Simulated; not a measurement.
# Y2N, a composed functional: a self-consistent calculation at fixed positions

Program: an electronic-structure code (development build), plane waves with its own PAW datasets. The cell is a known structure type with other elements put in, at an estimated volume. It was generated, and needn't be a real material.

## Input

Lengths are in Å, energies in eV and positions fractional. Keys for the starting density, mixing and convergence are left out.

```yaml
crystal:
  lattice:
    - [0.0, 3.083576, 3.083576]
    - [3.083576, 0.0, 3.083576]
    - [3.083576, 3.083576, 0.0]
  atoms:
    - { symbol: "Y", position: [0.25, 0.25, 0.25] }
    - { symbol: "Y", position: [0.75, 0.75, 0.75] }
    - { symbol: "N", position: [0.0, 0.0, 0.0] }
kpoints:
  mp_grid: { grid: [5, 5, 5], shift: [0.0, 0.0, 0.0] }
magnetization:
  spin_polarized: false
scf:
  occupations: { method: fermi_dirac }
  lower_state_search: "off"
hamiltonian:
  pseudopotentials: { kind: paw }
  xc: { exchange: r2scan, correlation: pbe }
basis:
  ecutwfc: 500
```

## Result

- Free energy: -8104.6491 eV per cell, -2701.5497 eV per atom (its zero depends on the PAW datasets)
- Energy extrapolated to zero smearing: -8104.6191 eV per cell
- Valence electrons: 27
- k-points at the start of the run: 10
- Spin: not polarised

Electrons near each atom are the smooth valence density's integral over a sphere (radii in Å: Y 1.40, N 1.02). The spheres may overlap, only waves up to 11 Å⁻¹ are summed, and the values aren't ionic charges.

| Atom | Electrons |
|---|---|
| Y 1 | 8.99 |
| Y 2 | 8.99 |
| N 3 | 4.69 |

Long-wave Fourier components of the smooth valence density, as its integral over the cell times exp(-iG·r), in electrons:

| h k l | d, Å | Re | Im |
|---|---|---|---|
| 0 0 1 | 3.561 | 3.81 | 0.00 |
| 0 1 0 | 3.561 | 3.81 | 0.00 |
| 1 0 0 | 3.561 | 3.81 | 0.00 |
| 1 1 1 | 3.561 | 3.81 | 0.00 |
| 0 1 1 | 3.084 | -7.11 | 0.00 |
| 1 0 1 | 3.084 | -7.11 | 0.00 |
| 1 1 0 | 3.084 | -7.11 | 0.00 |
| 0 1 -1 | 2.180 | 9.09 | 0.00 |
| 1 0 -1 | 2.180 | 9.09 | 0.00 |
| 1 1 2 | 2.180 | 9.09 | 0.00 |
| 1 2 1 | 2.180 | 9.09 | 0.00 |
| 1 -1 0 | 2.180 | 9.09 | 0.00 |
| 2 1 1 | 2.180 | 9.09 | 0.00 |
| 0 1 2 | 1.859 | 1.61 | 0.00 |

This state isn't known to be the ground state.
